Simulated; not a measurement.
# Nd2Ru4, a composed functional: a self-consistent calculation at fixed positions

Program: an electronic-structure code (development build), plane waves with its own PAW datasets. The cell is a known structure type with other elements put in, at an estimated volume. It was generated, and needn't be a real material.

## Input

Lengths are in Å, energies in eV and positions fractional. Keys for the starting density, mixing and convergence are left out.

```yaml
crystal:
  lattice:
    - [0.0, 3.782866, 3.782866]
    - [3.782866, 0.0, 3.782866]
    - [3.782866, 3.782866, 0.0]
  atoms:
    - { symbol: Nd, position: [0.0, 0.0, 0.0] }
    - { symbol: Nd, position: [0.25, 0.25, 0.25] }
    - { symbol: Ru, position: [0.625, 0.625, 0.625] }
    - { symbol: Ru, position: [0.125, 0.625, 0.625] }
    - { symbol: Ru, position: [0.625, 0.625, 0.125] }
    - { symbol: Ru, position: [0.625, 0.125, 0.625] }
kpoints:
  mp_grid: { grid: [4, 4, 4], shift: [0.0, 0.0, 0.0] }
magnetization:
  spin_polarized: false
scf:
  occupations: { method: gaussian, width: 0.0289 }
  lower_state_search: "off"
hamiltonian:
  pseudopotentials: { kind: paw }
  xc: { exchange: { slater: 0.16, rpbe: 0.84 }, correlation: lda }
basis:
  ecutwfc: 420
```

## Result

- Free energy: -38358.9074 eV per cell, -6393.1512 eV per atom (its zero depends on the PAW datasets)
- Energy extrapolated to zero smearing: -38358.8997 eV per cell
- Valence electrons: 92
- k-points at the start of the run: 8
- Spin: not polarised

Electrons near each atom are the smooth valence density's integral over a sphere (radii in Å: Nd 1.40, Ru 1.40). The spheres may overlap, only waves up to 11 Å⁻¹ are summed, and the values aren't ionic charges.

| Atom | Electrons |
|---|---|
| Nd 1 | 11.73 |
| Nd 2 | 11.73 |
| Ru 3 | 15.29 |
| Ru 4 | 15.29 |
| Ru 5 | 15.29 |
| Ru 6 | 15.29 |

Long-wave Fourier components of the smooth valence density, as its integral over the cell times exp(-iG·r), in electrons:

| h k l | d, Å | Re | Im |
|---|---|---|---|
| 1 1 1 | 4.368 | -8.18 | -8.18 |
| 0 1 0 | 4.368 | -8.18 | 8.18 |
| 1 0 0 | 4.368 | -8.18 | 8.18 |
| 0 0 1 | 4.368 | -8.18 | 8.18 |
| 1 1 2 | 2.675 | 11.0 | 0.00 |
| 1 2 1 | 2.675 | 11.0 | 0.00 |
| 1 -1 0 | 2.675 | 11.0 | 0.00 |
| 2 1 1 | 2.675 | 11.0 | 0.00 |
| 0 1 -1 | 2.675 | 11.0 | 0.00 |
| 1 0 -1 | 2.675 | 11.0 | 0.00 |
| 0 1 2 | 2.281 | 14.3 | 14.3 |
| 0 2 1 | 2.281 | 14.3 | 14.3 |
| 1 0 2 | 2.281 | 14.3 | 14.3 |
| 1 2 2 | 2.281 | 14.3 | -14.3 |

This state isn't known to be the ground state.
